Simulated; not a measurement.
# GdCuGa3, a composed functional +U: a self-consistent calculation at fixed positions

Program: an electronic-structure code (development build), plane waves with its own PAW datasets. The cell is strained, with displaced atoms. It was generated, and needn't be a real material.

## Input

Lengths are in Å, energies in eV and positions fractional. Keys for the starting density, mixing and convergence are left out.

```yaml
crystal:
  lattice:
    - [0.045197, 4.176389, 0.012774]
    - [3.968, 0.045197, 0.04121]
    - [1.953909, 2.094461, -4.97237]
  atoms:
    - { symbol: Gd, position: [0.063554, 0.051546, 0.8267] }
    - { symbol: Cu, position: [0.403736, 0.4118, 0.055042] }
    - { symbol: Ga, position: [0.781942, 0.414739, 0.320317] }
    - { symbol: Ga, position: [0.373155, 0.856829, 0.308103] }
    - { symbol: Ga, position: [0.811074, 0.759934, 0.502706] }
kpoints:
  mp_grid: { grid: [5, 5, 4], shift: [0.5, 0.0, 0.0] }
magnetization:
  spin_polarized: false
scf:
  occupations: { method: gaussian, width: 0.0105 }
hamiltonian:
  pseudopotentials: { kind: paw }
  xc: { exchange: pbe, correlation: lda }
  hubbard:
    projectors: all-electron-ortho-atomic
    sites:
      - { species: Cu, l: d, u_eff: 4.99 }
      - { species: Gd, l: f, u_eff: 5.37 }
basis:
  ecutwfc: 420
```

## Result

- Free energy: -27505.3263 eV per cell, -5501.0653 eV per atom (its zero depends on the PAW datasets)
- Energy extrapolated to zero smearing: -27505.3262 eV per cell
- Valence electrons: 76
- k-points at the start of the run: 51
- Spin: not polarised

Electrons near each atom are the smooth valence density's integral over a sphere (radii in Å: Gd 1.40, Cu 1.40, Ga 1.40). The spheres may overlap, only waves up to 11 Å⁻¹ are summed, and the values aren't ionic charges.

| Atom | Electrons |
|---|---|
| Gd 1 | 16.01 |
| Cu 2 | 18.87 |
| Ga 3 | 12.76 |
| Ga 4 | 12.70 |
| Ga 5 | 12.87 |

Eigenvalues of the Hubbard occupation matrices (for one spin):

- Gd 1 4f: 0.00 0.00 0.00 0.97 0.97 0.97 0.98
- Cu 2 3d: 0.97 0.98 0.98 0.98 0.99

Long-wave Fourier components of the smooth valence density, as its integral over the cell times exp(-iG·r), in electrons:

| h k l | d, Å | Re | Im |
|---|---|---|---|
| 0 0 1 | 4.998 | 2.88 | -13.4 |
| 1 0 0 | 3.861 | -2.79 | -1.81 |
| 1 0 1 | 3.845 | -5.87 | -2.34 |
| 0 1 0 | 3.714 | -3.51 | 0.56 |
| 0 1 1 | 3.661 | -3.23 | -3.42 |
| 1 1 1 | 2.908 | 9.91 | 13.3 |
| 1 -1 0 | 2.845 | 18.0 | -8.57 |
| 1 0 -1 | 2.612 | -10.7 | -33.7 |
| 1 0 2 | 2.597 | -11.1 | 14.6 |
| 0 1 -1 | 2.578 | -8.38 | -30.3 |
| 1 1 0 | 2.535 | 8.44 | -6.11 |
| 0 1 2 | 2.526 | -15.4 | 14.5 |
| 0 0 2 | 2.499 | 2.13 | 10.3 |
| 1 1 2 | 2.493 | 14.6 | 32.3 |

This state isn't known to be the ground state.
